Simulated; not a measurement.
# S2OsTi2, r2SCAN: a self-consistent calculation at fixed positions

Program: an electronic-structure code (development build), plane waves with its own PAW datasets. The cell is a known structure type with other elements put in, at an estimated volume. It was generated, and needn't be a real material.

## Input

Lengths are in Å, energies in eV and positions fractional. Keys for the starting density, mixing and convergence are left out.

```yaml
crystal:
  lattice:
    - [0.0, 3.53547345, 0.0]
    - [3.53547345, 0.0, 0.0]
    - [1.76773673, 1.76773673, -5.98214133]
  atoms:
    - { symbol: S, position: [0.36, 0.36, 0.28] }
    - { symbol: S, position: [0.64, 0.64, 0.72] }
    - { symbol: Os, position: [0.0, 0.0, 0.0] }
    - { symbol: Ti, position: [0.75, 0.25, 0.5] }
    - { symbol: Ti, position: [0.25, 0.75, 0.5] }
kpoints:
  mp_grid: { grid: [5, 5, 3], shift: [0.0, 0.0, 0.0] }
magnetization:
  spin_polarized: false
scf:
  occupations: { method: fermi_dirac }
  lower_state_search: "off"
hamiltonian:
  pseudopotentials: { kind: paw }
  xc: r2scan
basis:
  ecutwfc: 500
```

## Result

- Free energy: -18214.5384 eV per cell, -3642.9077 eV per atom (its zero depends on the PAW datasets)
- Energy extrapolated to zero smearing: -18214.4903 eV per cell
- Valence electrons: 52
- k-points at the start of the run: 24
- Spin: not polarised

Electrons near each atom are the smooth valence density's integral over a sphere (radii in Å: S 1.32, Os 1.40, Ti 1.40). The spheres may overlap, only waves up to 11 Å⁻¹ are summed, and the values aren't ionic charges.

| Atom | Electrons |
|---|---|
| S 1 | 5.97 |
| S 2 | 5.97 |
| Os 3 | 14.33 |
| Ti 4 | 12.20 |
| Ti 5 | 12.20 |

Long-wave Fourier components of the smooth valence density, as its integral over the cell times exp(-iG·r), in electrons:

| h k l | d, Å | Re | Im |
|---|---|---|---|
| 0 0 1 | 5.982 | -8.95 | 0.00 |
| 0 1 0 | 3.390 | 6.20 | 0.00 |
| 0 1 1 | 3.390 | 6.20 | 0.00 |
| 1 0 0 | 3.390 | 6.20 | 0.00 |
| 1 0 1 | 3.390 | 6.20 | 0.00 |
| 0 0 2 | 2.991 | 19.2 | 0.00 |
| 0 1 2 | 2.646 | 11.6 | 0.00 |
| 0 1 -1 | 2.646 | 11.6 | 0.00 |
| 1 0 2 | 2.646 | 11.6 | 0.00 |
| 1 0 -1 | 2.646 | 11.6 | 0.00 |
| 1 1 1 | 2.500 | -1.47 | 0.00 |
| 1 -1 0 | 2.500 | -1.47 | 0.00 |
| 1 1 0 | 2.307 | 17.4 | 0.00 |
| 1 -1 1 | 2.307 | 17.4 | 0.00 |

This state isn't known to be the ground state.
